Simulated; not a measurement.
# Li2N2O6, r2SCAN: a self-consistent calculation at fixed positions

Program: an electronic-structure code (development build), plane waves with its own PAW datasets. The cell matches entry 1011340 of the Crystallography Open Database, at 1.007 times its volume per atom.

## Input

Lengths are in Å, energies in eV and positions fractional. Keys for the starting density, mixing and convergence are left out.

```yaml
crystal:
  lattice:
    - [1.907383, -4.279036, 0.0]
    - [0.0, 2.564625, -3.920585]
    - [5.753494, 0.0, 0.0]
  atoms:
    - { symbol: Li, position: [0.0, 0.0, 0.0] }
    - { symbol: Li, position: [0.0, 0.5, 0.5] }
    - { symbol: "N", position: [0.5, 0.75, 0.75] }
    - { symbol: "N", position: [0.5, 0.25, 0.25] }
    - { symbol: O, position: [0.986, 0.75, 0.75] }
    - { symbol: O, position: [0.5, 0.236, 0.75] }
    - { symbol: O, position: [0.014, 0.264, 0.75] }
    - { symbol: O, position: [0.014, 0.25, 0.25] }
    - { symbol: O, position: [0.5, 0.764, 0.25] }
    - { symbol: O, position: [0.986, 0.736, 0.25] }
kpoints:
  mp_grid: { grid: [5, 5, 4], shift: [0.5, 0.0, 0.0] }
magnetization:
  spin_polarized: false
scf:
  occupations: { method: fermi_dirac }
  lower_state_search: "off"
hamiltonian:
  pseudopotentials: { kind: paw }
  xc: r2scan
basis:
  ecutwfc: 500
```

## Result

- Free energy: -4557.2234 eV per cell, -455.7223 eV per atom (its zero depends on the PAW datasets)
- Energy extrapolated to zero smearing: -4557.0649 eV per cell
- Valence electrons: 52
- k-points at the start of the run: 33
- Spin: not polarised

Electrons near each atom are the smooth valence density's integral over a sphere (radii in Å: Li 1.40, N 1.02, O 0.95). The spheres may overlap, only waves up to 11 Å⁻¹ are summed, and the values aren't ionic charges.

| Atom | Electrons |
|---|---|
| Li 1 | 5.31 |
| Li 2 | 5.31 |
| N 3 | 3.91 |
| N 4 | 3.91 |
| O 5 | 5.24 |
| O 6 | 5.24 |
| O 7 | 5.24 |
| O 8 | 5.24 |
| O 9 | 5.24 |
| O 10 | 5.24 |

Long-wave Fourier components of the smooth valence density, as its integral over the cell times exp(-iG·r), in electrons:

| h k l | d, Å | Re | Im |
|---|---|---|---|
| 0 1 1 | 3.581 | 6.70 | 0.00 |
| 1 0 0 | 3.581 | 6.68 | 0.00 |
| 1 -1 1 | 3.581 | 6.70 | 0.00 |
| 0 1 -1 | 2.777 | 1.37 | 0.00 |
| 1 0 2 | 2.777 | 1.37 | 0.00 |
| 1 -1 -1 | 2.777 | 1.37 | 0.00 |
| 0 0 2 | 2.539 | -23.5 | 0.00 |
| 1 1 1 | 2.342 | 0.88 | 0.00 |
| 1 -2 0 | 2.342 | 0.87 | 0.00 |
| 2 -1 1 | 2.342 | 0.88 | 0.00 |
| 1 1 0 | 2.127 | -2.23 | 0.00 |
| 1 1 2 | 2.127 | 2.23 | 0.00 |
| 1 -2 1 | 2.127 | 2.23 | 0.00 |
| 1 -2 -1 | 2.127 | -2.23 | 0.00 |

This state isn't known to be the ground state.
